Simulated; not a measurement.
# WB2, r2SCAN: a self-consistent calculation at fixed positions

Program: an electronic-structure code (development build), plane waves with its own PAW datasets. The cell matches entry 1510851 of the Crystallography Open Database, at 1.045 times its volume per atom.

## Input

Lengths are in Å, energies in eV and positions fractional. Keys for the starting density, mixing and convergence are left out.

```yaml
crystal:
  lattice:
    - [3.064895, 0.0, 0.0]
    - [-1.532448, 2.65428, 0.0]
    - [0.0, 0.0, 3.095341]
  atoms:
    - { symbol: W, position: [0.0, 0.0, 0.0] }
    - { symbol: B, position: [0.3333, 0.6667, 0.5] }
    - { symbol: B, position: [0.6666, 0.3333, 0.5] }
kpoints:
  mp_grid: { grid: [7, 7, 6], shift: [0.0, 0.0, 0.0] }
magnetization:
  spin_polarized: false
scf:
  occupations: { method: fermi_dirac }
  lower_state_search: "off"
hamiltonian:
  pseudopotentials: { kind: paw }
  xc: r2scan
basis:
  ecutwfc: 500
```

## Result

- Free energy: -10710.4832 eV per cell, -3570.1611 eV per atom (its zero depends on the PAW datasets)
- Energy extrapolated to zero smearing: -10710.4656 eV per cell
- Valence electrons: 20
- k-points at the start of the run: 64
- Spin: not polarised

Electrons near each atom are the smooth valence density's integral over a sphere (radii in Å: W 1.40, B 1.15). The spheres may overlap, only waves up to 11 Å⁻¹ are summed, and the values aren't ionic charges.

| Atom | Electrons |
|---|---|
| W 1 | 13.02 |
| B 2 | 3.64 |
| B 3 | 3.64 |

Long-wave Fourier components of the smooth valence density, as its integral over the cell times exp(-iG·r), in electrons:

| h k l | d, Å | Re | Im |
|---|---|---|---|
| 0 0 1 | 3.095 | 4.71 | 0.00 |
| 0 1 0 | 2.654 | 5.16 | 0.00 |
| 1 -1 0 | 2.654 | 5.16 | 0.00 |
| 1 0 0 | 2.654 | 5.16 | 0.00 |
| 0 1 1 | 2.015 | 4.51 | 0.00 |
| 0 1 -1 | 2.015 | 4.51 | 0.00 |
| 1 0 1 | 2.015 | 4.51 | 0.00 |
| 1 0 -1 | 2.015 | 4.51 | 0.00 |
| 1 -1 1 | 2.015 | 4.51 | 0.00 |
| 1 -1 -1 | 2.015 | 4.51 | 0.00 |
| 0 0 2 | 1.548 | 2.20 | 0.00 |
| 1 1 0 | 1.532 | 2.06 | 0.00 |
| 1 -2 0 | 1.532 | 2.06 | 0.00 |
| 2 -1 0 | 1.532 | 2.06 | 0.00 |

This state isn't known to be the ground state.
